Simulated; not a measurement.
# Na6Au2P4, r2SCAN: a self-consistent calculation at fixed positions

Program: an electronic-structure code (development build), plane waves with its own PAW datasets. The cell is a known structure type with other elements put in, then strained and with its atoms displaced. It was generated, and needn't be a real material.

## Input

Lengths are in Å, energies in eV and positions fractional. Keys for the starting density, mixing and convergence are left out.

```yaml
crystal:
  lattice:
    - [-0.01123, 0.031147, 6.209315]
    - [6.937044, -0.029802, -0.012517]
    - [3.44511, 6.775654, -3.077103]
  atoms:
    - { symbol: Na, position: [0.249346, 0.501483, 0.997719] }
    - { symbol: Na, position: [0.74184, 0.51263, 0.989263] }
    - { symbol: Au, position: [0.262246, 0.005922, 0.010815] }
    - { symbol: Au, position: [0.756433, 0.004618, 0.999623] }
    - { symbol: P, position: [0.113542, 0.094729, 0.215992] }
    - { symbol: P, position: [0.898108, 0.894855, 0.820286] }
    - { symbol: P, position: [0.410784, 0.288384, 0.799872] }
    - { symbol: P, position: [0.59589, 0.704616, 0.197036] }
    - { symbol: Na, position: [0.307089, 0.006054, 0.621652] }
    - { symbol: Na, position: [0.703338, 0.000571, 0.387536] }
    - { symbol: Na, position: [0.194537, 0.618753, 0.380179] }
    - { symbol: Na, position: [0.81977, 0.379613, 0.617556] }
kpoints:
  mp_grid: { grid: [3, 3, 3], shift: [0.0, 0.5, 0.0] }
magnetization:
  spin_polarized: false
scf:
  occupations: { method: fermi_dirac }
  lower_state_search: "off"
hamiltonian:
  pseudopotentials: { kind: paw }
  xc: r2scan
total_charge: 1
basis:
  ecutwfc: 500
```

## Result

- Free energy: -38303.2731 eV per cell, -3191.9394 eV per atom (its zero depends on the PAW datasets)
- Energy extrapolated to zero smearing: -38303.1933 eV per cell
- Valence electrons: 111
- k-points at the start of the run: 14
- Spin: not polarised

Electrons near each atom are the smooth valence density's integral over a sphere (radii in Å: Na 1.40, Au 1.40, P 1.39). The spheres may overlap, only waves up to 11 Å⁻¹ are summed, and the values aren't ionic charges.

| Atom | Electrons |
|---|---|
| Na 1 | 8.26 |
| Na 2 | 8.28 |
| Au 3 | 17.95 |
| Au 4 | 18.00 |
| P 5 | 4.35 |
| P 6 | 4.45 |
| P 7 | 4.43 |
| P 8 | 4.36 |
| Na 9 | 8.22 |
| Na 10 | 8.18 |
| Na 11 | 8.19 |
| Na 12 | 8.18 |

Long-wave Fourier components of the smooth valence density, as its integral over the cell times exp(-iG·r), in electrons:

| h k l | d, Å | Re | Im |
|---|---|---|---|
| 0 0 1 | 6.806 | 31.8 | -0.49 |
| 0 1 0 | 6.202 | 26.1 | -0.64 |
| 0 1 1 | 6.159 | 25.9 | -0.96 |
| 1 0 0 | 5.670 | -0.42 | -0.21 |
| 1 0 -1 | 5.628 | 0.19 | 0.43 |
| 1 -1 -1 | 4.635 | 0.56 | -0.20 |
| 1 1 0 | 4.618 | -0.98 | 0.09 |
| 1 -1 0 | 3.854 | -7.41 | 0.21 |
| 1 1 1 | 3.825 | 6.81 | -0.55 |
| 1 1 -1 | 3.818 | -8.79 | 1.28 |
| 0 1 -1 | 3.812 | 2.02 | 1.68 |
| 1 -1 -2 | 3.808 | 10.2 | 0.01 |
| 0 1 2 | 3.782 | 2.04 | -2.26 |
| 1 0 1 | 3.681 | -3.11 | 0.05 |

This state isn't known to be the ground state.
